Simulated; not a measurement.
# ScF3CN, PBE: a self-consistent calculation at fixed positions

Program: an electronic-structure code (development build), plane waves with its own PAW datasets. The system is an isolated atom, molecule or cluster in a periodic box.

## Input

Lengths are in Å, energies in eV and positions fractional. Keys for the starting density, mixing and convergence are left out.

```yaml
crystal:
  lattice:
    - [17.500129, 0.0, 0.0]
    - [0.0, 17.500129, 0.0]
    - [0.0, 0.0, 17.500129]
  atoms:
    - { symbol: Sc, position: [0.5, 0.5, 0.5] }
    - { symbol: F, position: [0.618694923, 0.5, 0.5] }
    - { symbol: F, position: [0.5, 0.618694923, 0.5] }
    - { symbol: F, position: [0.381305077, 0.5, 0.5] }
    - { symbol: C, position: [0.5, 0.364461969, 0.5] }
    - { symbol: "N", position: [0.5, 0.298176743, 0.5] }
kpoints:
  mp_grid: { grid: [1, 1, 1], shift: [0.0, 0.0, 0.0] }
magnetization:
  spin_polarized: false
scf:
  occupations: { method: fermi_dirac }
  lower_state_search: "off"
hamiltonian:
  pseudopotentials: { kind: paw }
  xc: pbe
total_charge: -1
basis:
  ecutwfc: 420
```

## Result

- Free energy: -5201.5284 eV per cell, -866.9214 eV per atom (its zero depends on the PAW datasets)
- Energy extrapolated to zero smearing: -5201.5284 eV per cell
- Valence electrons: 42
- k-points at the start of the run: 1
- Spin: not polarised

Electrons near each atom are the smooth valence density's integral over a sphere (radii in Å: Sc 1.40, F 0.96, C 1.06, N 1.02). The spheres may overlap, only waves up to 11 Å⁻¹ are summed, and the values aren't ionic charges.

| Atom | Electrons |
|---|---|
| Sc 1 | 9.48 |
| F 2 | 6.64 |
| F 3 | 6.64 |
| F 4 | 6.64 |
| C 5 | 4.60 |
| N 6 | 5.25 |

Long-wave Fourier components of the smooth valence density, as its integral over the cell times exp(-iG·r), in electrons:

| h k l | d, Å | Re | Im |
|---|---|---|---|
| 0 0 1 | 17.500 | -41.5 | 0.00 |
| 0 1 0 | 17.500 | -34.3 | -3.11 |
| 1 0 0 | 17.500 | -37.5 | 0.00 |
| 0 1 1 | 12.374 | 33.9 | 3.02 |
| 0 1 -1 | 12.374 | 33.9 | 3.02 |
| 1 0 1 | 12.374 | 37.0 | 0.00 |
| 1 0 -1 | 12.374 | 37.0 | 0.00 |
| 1 1 0 | 12.374 | 29.9 | 3.02 |
| 1 -1 0 | 12.374 | 29.9 | -3.02 |
| 1 1 1 | 10.104 | -29.6 | -2.93 |
| 1 1 -1 | 10.104 | -29.6 | -2.93 |
| 1 -1 1 | 10.104 | -29.6 | 2.93 |
| 1 -1 -1 | 10.104 | -29.6 | 2.93 |
| 0 0 2 | 8.750 | 40.0 | 0.00 |

This state isn't known to be the ground state.
